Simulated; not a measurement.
# Mo2TeCo2, r2SCAN with spin-orbit coupling: a self-consistent calculation at fixed positions

Program: an electronic-structure code (development build), plane waves with its own PAW datasets. The cell is a crystal's, with a point defect. It was generated, and needn't be a real material.

## Input

Lengths are in Å, energies in eV and positions fractional. Keys for the starting density, mixing and convergence are left out.

```yaml
crystal:
  lattice:
    - [5.546767, 0.013278, -0.104114]
    - [0.012794, 5.028835, -0.096485]
    - [-0.175598, -0.168891, 9.23508]
  atoms:
    - { symbol: Mo, position: [0.016032, 0.04371, 0.532756] }
    - { symbol: Mo, position: [0.525656, 0.51159, 0.451934] }
    - { symbol: Te, position: [0.500569, 0.478527, 0.010943] }
    - { symbol: Co, position: [0.983879, 0.477334, 0.274938] }
    - { symbol: Co, position: [0.448238, 0.039892, 0.747877] }
kpoints:
  mp_grid: { grid: [3, 4, 2], shift: [0.5, 0.0, 0.5] }
magnetization:
  noncollinear: true
  spin_orbit: true
scf:
  occupations: { method: fermi_dirac, width: 0.0292 }
hamiltonian:
  pseudopotentials: { kind: paw_fr }
  xc: r2scan
basis:
  ecutwfc: 500
```

## Result

- Free energy: -27145.2597 eV per cell, -5429.0519 eV per atom (its zero depends on the PAW datasets)
- Energy extrapolated to zero smearing: -27145.2358 eV per cell
- Valence electrons: 78
- k-points at the start of the run: 12
- Spin: spinor wavefunctions, with every site's spin moment under 0.01 μB

Electrons near each atom are the smooth valence density's integral over a sphere (radii in Å: Mo 1.40, Te 1.40, Co 1.39). The spheres may overlap, only waves up to 11 Å⁻¹ are summed, and the values aren't ionic charges.

| Atom | Electrons |
|---|---|
| Mo 1 | 11.90 |
| Mo 2 | 11.88 |
| Te 3 | 13.85 |
| Co 4 | 15.75 |
| Co 5 | 15.73 |

Long-wave Fourier components of the smooth valence density, as its integral over the cell times exp(-iG·r), in electrons:

| h k l | d, Å | Re | Im |
|---|---|---|---|
| 0 0 1 | 9.225 | -12.8 | -2.05 |
| 1 0 0 | 5.544 | -12.6 | -2.65 |
| 0 1 0 | 5.026 | -13.5 | -9.82 |
| 1 0 -1 | 4.833 | -22.2 | 21.8 |
| 1 0 1 | 4.675 | -7.96 | -23.1 |
| 0 0 2 | 4.613 | 2.09 | 4.27 |
| 0 1 -1 | 4.484 | -12.2 | -33.4 |
| 0 1 1 | 4.346 | -7.52 | 34.7 |
| 1 1 0 | 3.731 | 1.18 | -8.46 |
| 1 -1 0 | 3.716 | 3.66 | -7.80 |
| 1 0 -2 | 3.613 | -7.91 | 5.62 |
| 1 1 -1 | 3.524 | -1.19 | 9.19 |
| 1 0 2 | 3.482 | -11.2 | 1.42 |
| 0 1 -2 | 3.463 | -9.10 | 13.7 |

A later search on this cell and these settings reached a lower state, so the state above isn't the ground state.
